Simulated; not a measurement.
# O4Bi2Au2Ta2F6, a composed functional: a self-consistent calculation at fixed positions

Program: an electronic-structure code (development build), plane waves with its own PAW datasets. The cell is a stack of two films. It was generated, and needn't be a real material.

## Input

Lengths are in Å, energies in eV and positions fractional. Keys for the starting density, mixing and convergence are left out.

```yaml
crystal:
  lattice:
    - [5.671798, 0.145977, 0.000794]
    - [-0.096237, -3.732503, -0.054191]
    - [0.001727, 0.178831, 12.18951]
  atoms:
    - { symbol: O, position: [0.297304, 0.370644, 0.047219] }
    - { symbol: O, position: [0.267667, 0.395668, 0.286543] }
    - { symbol: O, position: [0.840902, 0.470506, 0.054485] }
    - { symbol: O, position: [0.790917, 0.44278, 0.288756] }
    - { symbol: Bi, position: [0.546953, 0.901636, 0.179084] }
    - { symbol: Bi, position: [0.597929, 0.946533, 0.399612] }
    - { symbol: Au, position: [0.071025, 0.410967, 0.170682] }
    - { symbol: Au, position: [0.091998, 0.409175, 0.419007] }
    - { symbol: Ta, position: [0.150706, 0.560705, 0.673248] }
    - { symbol: Ta, position: [0.637064, 0.579483, 0.919138] }
    - { symbol: F, position: [0.111232, 0.070563, 0.669602] }
    - { symbol: F, position: [0.651834, 0.089728, 0.905241] }
    - { symbol: F, position: [0.923417, 0.651213, 0.559541] }
    - { symbol: F, position: [0.412077, 0.576684, 0.801658] }
    - { symbol: F, position: [0.424406, 0.568567, 0.577381] }
    - { symbol: F, position: [0.930423, 0.619442, 0.784762] }
kpoints:
  mp_grid: { grid: [3, 5, 2], shift: [0.5, 0.5, 0.0] }
magnetization:
  spin_polarized: false
scf:
  occupations: { method: gaussian, width: 0.0527 }
  lower_state_search: "off"
hamiltonian:
  pseudopotentials: { kind: paw }
  xc: { exchange: r2scan, correlation: pbe }
basis:
  ecutwfc: 500
```

## Result

- Free energy: -78150.2580 eV per cell, -4884.3911 eV per atom (its zero depends on the PAW datasets)
- Energy extrapolated to zero smearing: -78150.2512 eV per cell
- Valence electrons: 160
- k-points at the start of the run: 16
- Spin: not polarised

Electrons near each atom are the smooth valence density's integral over a sphere (radii in Å: O 0.95, Bi 1.40, Au 1.40, Ta 1.40, F 0.96). The spheres may overlap, only waves up to 11 Å⁻¹ are summed, and the values aren't ionic charges.

| Atom | Electrons |
|---|---|
| O 1 | 5.57 |
| O 2 | 5.87 |
| O 3 | 5.71 |
| O 4 | 5.58 |
| Bi 5 | 12.65 |
| Bi 6 | 12.76 |
| Au 7 | 18.54 |
| Au 8 | 18.05 |
| Ta 9 | 12.24 |
| Ta 10 | 11.68 |
| F 11 | 6.96 |
| F 12 | 6.95 |
| F 13 | 6.80 |
| F 14 | 6.84 |
| F 15 | 6.77 |
| F 16 | 6.84 |

Long-wave Fourier components of the smooth valence density, as its integral over the cell times exp(-iG·r), in electrons:

| h k l | d, Å | Re | Im |
|---|---|---|---|
| 0 0 1 | 12.186 | -5.61 | -16.0 |
| 0 0 2 | 6.093 | -8.98 | -1.49 |
| 1 0 0 | 5.666 | 9.94 | -6.38 |
| 1 0 -1 | 5.139 | -16.8 | 15.9 |
| 1 0 1 | 5.136 | -13.6 | 14.8 |
| 1 0 -2 | 4.151 | 14.2 | 28.2 |
| 1 0 2 | 4.147 | -26.9 | -7.01 |
| 0 0 3 | 4.062 | -7.08 | -4.90 |
| 0 1 0 | 3.728 | -45.5 | -0.02 |
| 0 1 -1 | 3.594 | 17.8 | -3.73 |
| 0 1 1 | 3.536 | -19.5 | -5.72 |
| 1 0 -3 | 3.303 | 15.8 | 10.2 |
| 1 0 3 | 3.300 | -9.62 | -21.9 |
| 0 1 -2 | 3.222 | -1.82 | -7.43 |

This state isn't known to be the ground state.
